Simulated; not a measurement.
# ReSnO6Ba, r2SCAN: a self-consistent calculation at fixed positions

Program: an electronic-structure code (development build), plane waves with its own PAW datasets. The cell is a crystal's, with a point defect. It was generated, and needn't be a real material.

## Input

Lengths are in Å, energies in eV and positions fractional. Keys for the starting density, mixing and convergence are left out.

```yaml
crystal:
  lattice:
    - [-0.001285, 4.091863, 4.092565]
    - [4.097397, -0.005184, 4.096464]
    - [4.104774, 4.103138, -0.012561]
  atoms:
    - { symbol: Re, position: [0.984359, 0.99724, 0.008776] }
    - { symbol: Sn, position: [0.510711, 0.490941, 0.475388] }
    - { symbol: O, position: [0.733272, 0.232004, 0.254898] }
    - { symbol: O, position: [0.252286, 0.772973, 0.249302] }
    - { symbol: O, position: [0.242915, 0.755321, 0.757424] }
    - { symbol: O, position: [0.760306, 0.260533, 0.763741] }
    - { symbol: O, position: [0.269666, 0.209541, 0.768964] }
    - { symbol: O, position: [0.762907, 0.745391, 0.249322] }
    - { symbol: Ba, position: [0.764001, 0.74072, 0.758016] }
kpoints:
  mp_grid: { grid: [4, 4, 4], shift: [0.0, 0.5, 0.5] }
magnetization:
  spin_polarized: false
scf:
  occupations: { method: fermi_dirac }
  lower_state_search: "off"
hamiltonian:
  pseudopotentials: { kind: paw }
  xc: r2scan
basis:
  ecutwfc: 500
```

## Result

- Free energy: -26296.4707 eV per cell, -2921.8301 eV per atom (its zero depends on the PAW datasets)
- Energy extrapolated to zero smearing: -26296.3784 eV per cell
- Valence electrons: 75
- k-points at the start of the run: 32
- Spin: not polarised

Electrons near each atom are the smooth valence density's integral over a sphere (radii in Å: Re 1.40, Sn 1.40, O 0.95, Ba 1.40). The spheres may overlap, only waves up to 11 Å⁻¹ are summed, and the values aren't ionic charges.

| Atom | Electrons |
|---|---|
| Re 1 | 13.87 |
| Sn 2 | 12.45 |
| O 3 | 5.76 |
| O 4 | 5.71 |
| O 5 | 5.64 |
| O 6 | 5.69 |
| O 7 | 5.66 |
| O 8 | 5.73 |
| Ba 9 | 7.37 |

Long-wave Fourier components of the smooth valence density, as its integral over the cell times exp(-iG·r), in electrons:

| h k l | d, Å | Re | Im |
|---|---|---|---|
| 0 0 1 | 4.747 | 2.22 | 3.78 |
| 0 1 0 | 4.736 | 2.65 | 5.82 |
| 1 0 0 | 4.730 | 0.74 | 7.67 |
| 1 1 1 | 4.728 | 1.99 | -6.91 |
| 0 1 1 | 4.102 | 24.7 | 0.98 |
| 1 1 0 | 4.101 | 24.8 | 0.52 |
| 1 0 1 | 4.100 | 24.9 | 1.63 |
| 0 1 -1 | 2.905 | 10.0 | -0.34 |
| 1 0 -1 | 2.903 | 9.62 | -1.27 |
| 1 1 2 | 2.902 | 9.69 | 2.98 |
| 1 -1 0 | 2.898 | 9.39 | -3.81 |
| 1 2 1 | 2.897 | 9.57 | -2.49 |
| 2 1 1 | 2.894 | 9.73 | 5.66 |
| 1 1 -1 | 2.477 | -1.92 | 4.23 |

This state isn't known to be the ground state.
